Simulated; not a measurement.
# Ir4Na4, PBE: a self-consistent calculation at fixed positions

Program: an electronic-structure code (development build), plane waves with its own PAW datasets. The cell is a known structure type with other elements put in, at an estimated volume. It was generated, and needn't be a real material.

## Input

Lengths are in Å, energies in eV and positions fractional. Keys for the starting density, mixing and convergence are left out.

```yaml
crystal:
  lattice:
    - [6.243766, 0.0, 0.0]
    - [0.0, 5.781742, 0.0]
    - [0.0, 0.0, 3.683295]
  atoms:
    - { symbol: Ir, position: [0.19, 0.005, 0.25] }
    - { symbol: Ir, position: [0.81, 0.995, 0.75] }
    - { symbol: Ir, position: [0.69, 0.495, 0.75] }
    - { symbol: Ir, position: [0.31, 0.505, 0.25] }
    - { symbol: Na, position: [0.583, 0.188, 0.25] }
    - { symbol: Na, position: [0.417, 0.812, 0.75] }
    - { symbol: Na, position: [0.083, 0.312, 0.75] }
    - { symbol: Na, position: [0.917, 0.688, 0.25] }
kpoints:
  mp_grid: { grid: [3, 3, 5], shift: [0.0, 0.5, 0.0] }
magnetization:
  spin_polarized: false
scf:
  occupations: { method: fermi_dirac }
  lower_state_search: "off"
hamiltonian:
  pseudopotentials: { kind: paw }
  xc: pbe
basis:
  ecutwfc: 420
```

## Result

- Free energy: -53674.8028 eV per cell, -6709.3503 eV per atom (its zero depends on the PAW datasets)
- Energy extrapolated to zero smearing: -53674.6116 eV per cell
- Valence electrons: 104
- k-points at the start of the run: 12
- Spin: not polarised

Electrons near each atom are the smooth valence density's integral over a sphere (radii in Å: Ir 1.40, Na 1.40). The spheres may overlap, only waves up to 11 Å⁻¹ are summed, and the values aren't ionic charges.

| Atom | Electrons |
|---|---|
| Ir 1 | 15.76 |
| Ir 2 | 15.76 |
| Ir 3 | 15.76 |
| Ir 4 | 15.76 |
| Na 5 | 8.97 |
| Na 6 | 8.97 |
| Na 7 | 8.97 |
| Na 8 | 8.97 |

Long-wave Fourier components of the smooth valence density, as its integral over the cell times exp(-iG·r), in electrons:

| h k l | d, Å | Re | Im |
|---|---|---|---|
| 1 1 0 | 4.242 | 9.08 | 0.00 |
| 1 -1 0 | 4.242 | 9.08 | 0.00 |
| 1 0 1 | 3.172 | -25.4 | 0.00 |
| 1 0 -1 | 3.172 | 25.4 | 0.00 |
| 2 0 0 | 3.122 | -16.6 | 0.00 |
| 0 2 0 | 2.891 | 19.5 | 0.00 |
| 1 1 1 | 2.781 | 20.2 | 0.00 |
| 1 1 -1 | 2.781 | -20.2 | 0.00 |
| 1 -1 1 | 2.781 | -20.2 | 0.00 |
| 1 -1 -1 | 2.781 | 20.2 | 0.00 |
| 2 1 0 | 2.747 | -21.2 | 0.00 |
| 2 -1 0 | 2.747 | 21.2 | 0.00 |
| 1 2 0 | 2.623 | 6.77 | 0.00 |
| 1 -2 0 | 2.623 | -6.77 | 0.00 |

This state isn't known to be the ground state.
